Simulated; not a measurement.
# Au5Eu, PBE: a self-consistent calculation at fixed positions

Program: an electronic-structure code (development build), plane waves with its own PAW datasets. The cell is strained, with displaced atoms. It was generated, and needn't be a real material.

## Input

Lengths are in Å, energies in eV and positions fractional. Keys for the starting density, mixing and convergence are left out.

```yaml
crystal:
  lattice:
    - [5.507881, -0.028901, -0.064608]
    - [-2.778969, 4.907301, 0.000783]
    - [-0.053009, -0.029863, 4.554042]
  atoms:
    - { symbol: Au, position: [0.323134, 0.659302, 0.015363] }
    - { symbol: Au, position: [0.686503, 0.332032, 0.017173] }
    - { symbol: Eu, position: [0.011685, 0.013396, 0.020789] }
    - { symbol: Au, position: [0.542079, 0.015966, 0.494026] }
    - { symbol: Au, position: [0.506628, 0.520515, 0.517294] }
    - { symbol: Au, position: [0.969302, 0.49254, 0.493075] }
kpoints:
  mp_grid: { grid: [4, 4, 4], shift: [0.5, 0.5, 0.0] }
magnetization:
  spin_polarized: false
scf:
  occupations: { method: fermi_dirac }
  lower_state_search: "off"
hamiltonian:
  pseudopotentials: { kind: paw }
  xc: pbe
basis:
  ecutwfc: 420
```

## Result

- Free energy: -74508.3526 eV per cell, -12418.0588 eV per atom (its zero depends on the PAW datasets)
- Energy extrapolated to zero smearing: -74507.8640 eV per cell
- Valence electrons: 112
- k-points at the start of the run: 32
- Spin: not polarised

Electrons near each atom are the smooth valence density's integral over a sphere (radii in Å: Au 1.40, Eu 1.40). The spheres may overlap, only waves up to 11 Å⁻¹ are summed, and the values aren't ionic charges.

| Atom | Electrons |
|---|---|
| Au 1 | 17.90 |
| Au 2 | 18.00 |
| Eu 3 | 14.65 |
| Au 4 | 17.97 |
| Au 5 | 17.94 |
| Au 6 | 18.07 |

Long-wave Fourier components of the smooth valence density, as the integral over the cell of the density times exp(-iG·r), in electrons:

| h k l | d, Å | Re | Im |
|---|---|---|---|
| 0 1 0 | 4.892 | -18.7 | -1.83 |
| 1 -1 0 | 4.821 | -19.7 | 2.82 |
| 1 0 0 | 4.777 | -15.2 | 7.12 |
| 0 0 1 | 4.553 | -2.58 | -4.35 |
| 0 1 -1 | 3.355 | 10.5 | 0.34 |
| 1 0 -1 | 3.341 | 12.1 | -5.02 |
| 1 -1 -1 | 3.333 | 8.79 | -2.89 |
| 0 1 1 | 3.311 | 9.31 | -2.30 |
| 1 -1 1 | 3.287 | 8.42 | 2.10 |
| 1 0 1 | 3.253 | 12.3 | -8.37 |
| 1 -2 0 | 2.819 | 20.1 | -1.58 |
| 1 1 0 | 2.793 | 20.5 | -1.99 |
| 2 -1 0 | 2.753 | 18.8 | -11.0 |
| 0 2 0 | 2.446 | 26.6 | -5.20 |

This state isn't known to be the ground state. Spin polarisation was switched off, and a magnetic state may lie much lower.
